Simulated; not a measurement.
# Cl6Ru2, r2SCAN with spin-orbit coupling: a self-consistent calculation at fixed positions

Program: an electronic-structure code (development build), plane waves with its own PAW datasets. The cell is strained, with displaced atoms. It was generated, and needn't be a real material.

## Input

Lengths are in Å, energies in eV and positions fractional. Keys for the starting density, mixing and convergence are left out.

```yaml
crystal:
  lattice:
    - [6.185242, -0.030228, -0.062106]
    - [-3.118799, 5.260053, 0.010677]
    - [-0.05732, -0.021716, 5.626353]
  atoms:
    - { symbol: Cl, position: [0.317288, 0.092011, 0.204132] }
    - { symbol: Cl, position: [0.365968, 0.374308, 0.71111] }
    - { symbol: Cl, position: [0.017682, 0.332148, 0.259509] }
    - { symbol: Cl, position: [0.680459, 0.021282, 0.747942] }
    - { symbol: Cl, position: [0.697467, 0.701804, 0.266384] }
    - { symbol: Cl, position: [0.995609, 0.681021, 0.717585] }
    - { symbol: Ru, position: [0.019707, 0.039195, 0.993602], spin: 2, spin_axis: [-0.01019, -0.00386, 0.99994] }
    - { symbol: Ru, position: [0.006447, 0.99545, 0.477724], spin: 2, spin_axis: [-0.01019, -0.00386, 0.99994] }
kpoints:
  mp_grid: { grid: [4, 4, 3], shift: [0.5, 0.5, 0.5] }
magnetization:
  noncollinear: true
  spin_orbit: true
scf:
  occupations: { method: fermi_dirac }
hamiltonian:
  pseudopotentials: { kind: paw_fr }
  xc: r2scan
basis:
  ecutwfc: 500
```

## Result

- Free energy: -18271.5205 eV per cell, -2283.9401 eV per atom (its zero depends on the PAW datasets)
- Energy extrapolated to zero smearing: -18271.4600 eV per cell
- Valence electrons: 74
- k-points at the start of the run: 48
- Spin: spinor wavefunctions
- Total spin moment of the cell: about (0.0, 0.0, 0.6) μB

Electrons near each atom are the smooth valence density's integral over a sphere (radii in Å: Cl 1.28, Ru 1.40). The spheres may overlap, only waves up to 11 Å⁻¹ are summed, and the values aren't ionic charges. The spin moments are the program's own, under a smooth weight round each atom that overlaps its neighbours', so an atom can show some of a neighbour's spin and they needn't add up to the total.

| Atom | Electrons | Spin moment (x, y, z), μB |
|---|---|---|
| Cl 1 | 6.53 | 0.00, 0.00, 0.08 |
| Cl 2 | 6.14 | 0.00, 0.00, 0.00 |
| Cl 3 | 6.27 | 0.00, 0.00, 0.01 |
| Cl 4 | 6.19 | 0.00, 0.00, 0.03 |
| Cl 5 | 6.33 | 0.00, 0.00, 0.01 |
| Cl 6 | 6.22 | 0.00, 0.00, 0.02 |
| Ru 7 | 15.27 | 0.00, 0.01, 0.23 |
| Ru 8 | 15.30 | 0.00, 0.00, 0.12 |

Long-wave Fourier components of the smooth valence density, as the integral over the cell of the density times exp(-iG·r), in electrons:

| h k l | d, Å | Re | Im |
|---|---|---|---|
| 0 0 1 | 5.625 | -1.82 | -1.21 |
| 1 -1 0 | 5.351 | 31.0 | 0.41 |
| 1 0 0 | 5.304 | 27.3 | -1.54 |
| 0 1 0 | 5.245 | 25.5 | -5.02 |
| 1 -1 -1 | 3.903 | -0.72 | 5.85 |
| 1 0 -1 | 3.901 | 0.34 | 1.14 |
| 0 1 -1 | 3.851 | 4.31 | -2.33 |
| 1 -1 1 | 3.851 | -0.94 | -3.01 |
| 0 1 1 | 3.821 | 0.08 | -5.77 |
| 1 0 1 | 3.819 | -1.91 | -4.67 |
| 2 -1 0 | 3.092 | 8.38 | -2.68 |
| 1 -2 0 | 3.057 | 10.7 | 1.51 |
| 1 1 0 | 3.031 | 8.11 | -0.43 |
| 0 0 2 | 2.813 | -0.15 | -0.32 |

This state isn't known to be the ground state.
